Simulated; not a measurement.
# O2Ge4Ba4Mn4, a composed functional: a self-consistent calculation at fixed positions

Program: an electronic-structure code (development build), plane waves with its own PAW datasets. The cell is a known structure type with other elements put in, then strained and with its atoms displaced. It was generated, and needn't be a real material.

## Input

Lengths are in Å, energies in eV and positions fractional. Keys for the starting density, mixing and convergence are left out.

```yaml
crystal:
  lattice:
    - [4.499338, 0.056426, 0.040438]
    - [-2.200803, 3.843472, -0.01105]
    - [0.172055, 0.045045, 19.319169]
  atoms:
    - { symbol: O, position: [0.328652, 0.652721, 0.75447] }
    - { symbol: O, position: [0.692535, 0.380396, 0.236551] }
    - { symbol: Ge, position: [0.321528, 0.652419, 0.382549] }
    - { symbol: Ge, position: [0.655182, 0.317828, 0.897765] }
    - { symbol: Ge, position: [0.307445, 0.635513, 0.116164] }
    - { symbol: Ge, position: [0.669154, 0.280013, 0.606591] }
    - { symbol: Ba, position: [0.980969, 0.026179, 0.249151] }
    - { symbol: Ba, position: [0.108539, 0.031508, 0.754429] }
    - { symbol: Ba, position: [0.036776, 0.027194, 0.980933] }
    - { symbol: Ba, position: [0.994186, 0.010468, 0.498447] }
    - { symbol: Mn, position: [0.405661, 0.718077, 0.646046] }
    - { symbol: Mn, position: [0.610404, 0.35646, 0.138052] }
    - { symbol: Mn, position: [0.34279, 0.623303, 0.85674] }
    - { symbol: Mn, position: [0.613971, 0.287112, 0.347346] }
kpoints:
  mp_grid: { grid: [5, 5, 1], shift: [0.5, 0.0, 0.0] }
magnetization:
  spin_polarized: false
scf:
  occupations: { method: fermi_dirac }
  lower_state_search: "off"
hamiltonian:
  pseudopotentials: { kind: paw }
  xc: { exchange: r2scan, correlation: pbe }
basis:
  ecutwfc: 500
```

## Result

- Free energy: -57811.2286 eV per cell, -4129.3735 eV per atom (its zero depends on the PAW datasets)
- Energy extrapolated to zero smearing: -57810.9275 eV per cell
- Valence electrons: 168
- k-points at the start of the run: 13
- Spin: not polarised

Electrons near each atom are the smooth valence density's integral over a sphere (radii in Å: O 0.95, Ge 1.40, Ba 1.40, Mn 1.40). The spheres may overlap, only waves up to 11 Å⁻¹ are summed, and the values aren't ionic charges.

| Atom | Electrons |
|---|---|
| O 1 | 5.74 |
| O 2 | 5.70 |
| Ge 3 | 12.90 |
| Ge 4 | 13.02 |
| Ge 5 | 12.93 |
| Ge 6 | 12.98 |
| Ba 7 | 7.47 |
| Ba 8 | 7.49 |
| Ba 9 | 7.44 |
| Ba 10 | 7.36 |
| Mn 11 | 14.24 |
| Mn 12 | 14.44 |
| Mn 13 | 14.37 |
| Mn 14 | 14.20 |

Long-wave Fourier components of the smooth valence density, as its integral over the cell times exp(-iG·r), in electrons:

| h k l | d, Å | Re | Im |
|---|---|---|---|
| 0 0 1 | 19.317 | 2.52 | -0.64 |
| 0 0 2 | 9.658 | -16.5 | 1.31 |
| 0 0 3 | 6.439 | -0.11 | 5.72 |
| 0 0 4 | 4.829 | -53.9 | 1.27 |
| 1 0 0 | 3.932 | -40.1 | -5.99 |
| 0 1 0 | 3.871 | -27.9 | -6.83 |
| 1 0 1 | 3.866 | 14.0 | -4.41 |
| 0 0 5 | 3.863 | -3.96 | 10.5 |
| 1 -1 0 | 3.847 | -22.3 | 2.19 |
| 1 0 -1 | 3.840 | -12.3 | -2.33 |
| 0 1 1 | 3.799 | -25.1 | 3.62 |
| 0 1 -1 | 3.792 | 4.99 | -7.81 |
| 1 -1 1 | 3.783 | -11.2 | -6.57 |
| 1 -1 -1 | 3.764 | 24.0 | -1.50 |

This state isn't known to be the ground state.
